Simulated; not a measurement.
# Br6La2, PBE: a self-consistent calculation at fixed positions

Program: an electronic-structure code (development build), plane waves with its own PAW datasets. The cell is a known structure type with other elements put in, at an estimated volume. It was generated, and needn't be a real material.

## Input

Lengths are in Å, energies in eV and positions fractional. Keys for the starting density, mixing and convergence are left out.

```yaml
crystal:
  lattice:
    - [3.4937, 6.051258, 0.0]
    - [-3.4937, 6.051258, 0.0]
    - [0.0, -4.034172, 6.486844]
  atoms:
    - { symbol: Br, position: [0.082, 0.4153, 0.246] }
    - { symbol: Br, position: [0.7487, 0.082, 0.246] }
    - { symbol: Br, position: [0.4153, 0.7487, 0.246] }
    - { symbol: Br, position: [0.918, 0.5847, 0.754] }
    - { symbol: Br, position: [0.2513, 0.918, 0.754] }
    - { symbol: Br, position: [0.5847, 0.2513, 0.754] }
    - { symbol: La, position: [0.3333, 0.3333, 0.9999] }
    - { symbol: La, position: [0.6667, 0.6667, 0.0001] }
kpoints:
  mp_grid: { grid: [3, 3, 3], shift: [0.0, 0.0, 0.5] }
magnetization:
  spin_polarized: false
scf:
  occupations: { method: fermi_dirac }
  lower_state_search: "off"
hamiltonian:
  pseudopotentials: { kind: paw }
  xc: pbe
basis:
  ecutwfc: 420
```

## Result

- Free energy: -29214.1024 eV per cell, -3651.7628 eV per atom (its zero depends on the PAW datasets)
- Energy extrapolated to zero smearing: -29214.1024 eV per cell
- Valence electrons: 64
- k-points at the start of the run: 6
- Spin: not polarised

Electrons near each atom are the smooth valence density's integral over a sphere (radii in Å: Br 1.40, La 1.40). The spheres may overlap, only waves up to 11 Å⁻¹ are summed, and the values aren't ionic charges.

| Atom | Electrons |
|---|---|
| Br 1 | 6.16 |
| Br 2 | 6.16 |
| Br 3 | 6.16 |
| Br 4 | 6.16 |
| Br 5 | 6.16 |
| Br 6 | 6.16 |
| La 7 | 8.29 |
| La 8 | 8.29 |

Long-wave Fourier components of the smooth valence density, as the integral over the cell of the density times exp(-iG·r), in electrons:

| h k l | d, Å | Re | Im |
|---|---|---|---|
| 0 0 1 | 6.487 | 17.7 | 0.00 |
| 0 1 0 | 5.778 | -7.88 | 0.00 |
| 1 0 0 | 5.778 | -7.88 | 0.00 |
| 1 1 -1 | 5.778 | -7.88 | 0.00 |
| 1 1 0 | 5.139 | -7.31 | 0.00 |
| 0 1 -1 | 5.139 | -7.31 | 0.00 |
| 1 0 -1 | 5.139 | -7.31 | 0.00 |
| 0 1 1 | 3.792 | -5.52 | 0.00 |
| 1 1 -2 | 3.792 | -5.52 | 0.00 |
| 1 0 1 | 3.792 | -5.52 | 0.00 |
| 1 2 -1 | 3.494 | -0.96 | 0.00 |
| 2 1 -1 | 3.494 | -0.96 | 0.00 |
| 1 -1 0 | 3.494 | -0.96 | 0.00 |
| 1 1 1 | 3.273 | -4.57 | 0.00 |

This state isn't known to be the ground state.
